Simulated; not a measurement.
# Sr4H4I4, a composed functional: a self-consistent calculation at fixed positions

Program: an electronic-structure code (development build), plane waves with its own PAW datasets. The cell is a slab in vacuum. It was generated, and needn't be a real material.

## Input

Lengths are in Å, energies in eV and positions fractional. Keys for the starting density, mixing and convergence are left out.

```yaml
crystal:
  lattice:
    - [6.135029, 0.0, 0.0]
    - [-0.015481, 8.634617, 0.0]
    - [0.0, 0.0, 21.53579586]
  atoms:
    - { symbol: Sr, position: [0.647931, 0.201477, 0.39723205] }
    - { symbol: Sr, position: [0.072141, 0.190352, 0.53686784] }
    - { symbol: Sr, position: [0.123146, 0.774987, 0.39469171] }
    - { symbol: Sr, position: [0.616418, 0.827918, 0.53620874] }
    - { symbol: H, position: [0.321306, 0.004169, 0.47812404] }
    - { symbol: H, position: [0.857933, 0.020138, 0.6053083] }
    - { symbol: H, position: [0.861415, 0.007918, 0.47062617] }
    - { symbol: H, position: [0.328587, 0.021338, 0.5994841] }
    - { symbol: I, position: [0.640961, 0.703292, 0.40013562] }
    - { symbol: I, position: [0.079265, 0.690056, 0.54099589] }
    - { symbol: I, position: [0.122822, 0.325693, 0.40058715] }
    - { symbol: I, position: [0.626593, 0.3204, 0.54374689] }
kpoints:
  mp_grid: { grid: [3, 2, 1], shift: [0.5, 0.5, 0.0] }
magnetization:
  spin_polarized: false
scf:
  occupations: { method: fermi_dirac, width: 0.1059 }
  lower_state_search: "off"
hamiltonian:
  pseudopotentials: { kind: paw }
  xc: { exchange: r2scan, correlation: pbe }
efield:
  axis: 3
  dipole_correction: true
basis:
  ecutwfc: 500
```

## Result

- Free energy: -44403.0563 eV per cell, -3700.2547 eV per atom (its zero depends on the PAW datasets)
- Energy extrapolated to zero smearing: -44402.9666 eV per cell
- Valence electrons: 112
- k-points at the start of the run: 3
- Spin: not polarised

Electrons near each atom are the smooth valence density's integral over a sphere (radii in Å: Sr 1.40, H 0.66, I 1.40). The spheres may overlap, only waves up to 11 Å⁻¹ are summed, and the values aren't ionic charges.

| Atom | Electrons |
|---|---|
| Sr 1 | 7.94 |
| Sr 2 | 8.03 |
| Sr 3 | 7.96 |
| Sr 4 | 7.97 |
| H 5 | 0.59 |
| H 6 | 0.59 |
| H 7 | 0.62 |
| H 8 | 0.57 |
| I 9 | 15.21 |
| I 10 | 15.16 |
| I 11 | 15.18 |
| I 12 | 15.16 |

Long-wave Fourier components of the smooth valence density, as the integral over the cell of the density times exp(-iG·r), in electrons:

| h k l | d, Å | Re | Im |
|---|---|---|---|
| 0 0 1 | 21.536 | -97.9 | -17.2 |
| 0 0 2 | 10.768 | 62.1 | 22.3 |
| 0 1 0 | 8.635 | -8.77 | 0.95 |
| 0 1 1 | 8.014 | 8.96 | 3.22 |
| 0 1 -1 | 8.014 | 6.21 | -4.64 |
| 0 0 3 | 7.179 | -20.2 | -11.2 |
| 0 1 2 | 6.736 | -6.39 | -5.47 |
| 0 1 -2 | 6.736 | -2.27 | 5.81 |
| 1 0 0 | 6.135 | 6.50 | 6.99 |
| 1 0 1 | 5.900 | -6.12 | -6.82 |
| 1 0 -1 | 5.900 | -5.53 | -5.90 |
| 0 1 3 | 5.520 | 1.87 | 4.16 |
| 0 1 -3 | 5.520 | -1.65 | -3.61 |
| 0 0 4 | 5.384 | -12.5 | -11.8 |

This state isn't known to be the ground state.
